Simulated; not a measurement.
# Cs2Gd2Mn2Se6, PBE: a self-consistent calculation at fixed positions

Program: an electronic-structure code (development build), plane waves with its own PAW datasets. The cell is disordered. It was generated, and needn't be a real material.

## Input

Lengths are in Å, energies in eV and positions fractional. Keys for the starting density, mixing and convergence are left out.

```yaml
crystal:
  lattice:
    - [7.020715, 0.398941, -2.73846]
    - [0.535432, 8.63601, -0.220581]
    - [1.181149, -1.77472, 6.399247]
  atoms:
    - { symbol: Cs, position: [0.952942, 0.008649, 0.293484] }
    - { symbol: Cs, position: [0.376404, 0.461245, 0.585939] }
    - { symbol: Gd, position: [0.243486, 0.205503, 0.992367] }
    - { symbol: Gd, position: [0.670812, 0.090452, 0.76077] }
    - { symbol: Mn, position: [0.162976, 0.604134, 0.130736] }
    - { symbol: Mn, position: [0.922758, 0.427621, 0.278204] }
    - { symbol: Se, position: [0.381634, 0.838411, 0.469741] }
    - { symbol: Se, position: [0.204665, 0.825313, 0.892134] }
    - { symbol: Se, position: [0.788764, 0.734576, 0.502228] }
    - { symbol: Se, position: [0.545506, 0.596728, 0.161349] }
    - { symbol: Se, position: [0.581566, 0.801399, 0.930534] }
    - { symbol: Se, position: [0.895071, 0.364931, 0.706612] }
kpoints:
  mp_grid: { grid: [3, 2, 3], shift: [0.0, 0.5, 0.5] }
magnetization:
  spin_polarized: false
scf:
  occupations: { method: fermi_dirac }
  lower_state_search: "off"
hamiltonian:
  pseudopotentials: { kind: paw }
  xc: pbe
basis:
  ecutwfc: 420
```

## Result

- Free energy: -70600.0553 eV per cell, -5883.3379 eV per atom (its zero depends on the PAW datasets)
- Energy extrapolated to zero smearing: -70598.8140 eV per cell
- Valence electrons: 180
- k-points at the start of the run: 9
- Spin: not polarised

Electrons near each atom are the smooth valence density's integral over a sphere (radii in Å: Cs 1.40, Gd 1.40, Mn 1.40, Se 1.40). The spheres may overlap, only waves up to 11 Å⁻¹ are summed, and the values aren't ionic charges.

| Atom | Electrons |
|---|---|
| Cs 1 | 6.70 |
| Cs 2 | 6.69 |
| Gd 3 | 15.72 |
| Gd 4 | 15.75 |
| Mn 5 | 13.82 |
| Mn 6 | 13.82 |
| Se 7 | 14.77 |
| Se 8 | 14.78 |
| Se 9 | 14.77 |
| Se 10 | 14.75 |
| Se 11 | 14.77 |
| Se 12 | 14.81 |

Long-wave Fourier components of the smooth valence density, as its integral over the cell times exp(-iG·r), in electrons:

| h k l | d, Å | Re | Im |
|---|---|---|---|
| 0 1 0 | 8.299 | -9.72 | 28.7 |
| 1 0 0 | 7.383 | -4.06 | 0.37 |
| 0 0 1 | 6.389 | 15.1 | 4.25 |
| 0 1 -1 | 5.848 | -12.0 | -32.2 |
| 1 1 0 | 5.718 | -10.0 | -29.9 |
| 1 -1 0 | 5.335 | -21.4 | 23.5 |
| 1 0 -1 | 5.298 | 5.37 | -18.0 |
| 1 1 -1 | 5.123 | 10.6 | 3.07 |
| 0 1 1 | 4.527 | 16.0 | 23.7 |
| 1 0 1 | 4.470 | -17.7 | -35.2 |
| 1 -1 1 | 4.186 | 5.56 | -13.1 |
| 0 2 0 | 4.150 | -18.9 | 9.30 |
| 1 -1 -1 | 4.009 | 7.08 | 22.1 |
| 0 2 -1 | 3.984 | 9.73 | -1.67 |

This state isn't known to be the ground state.
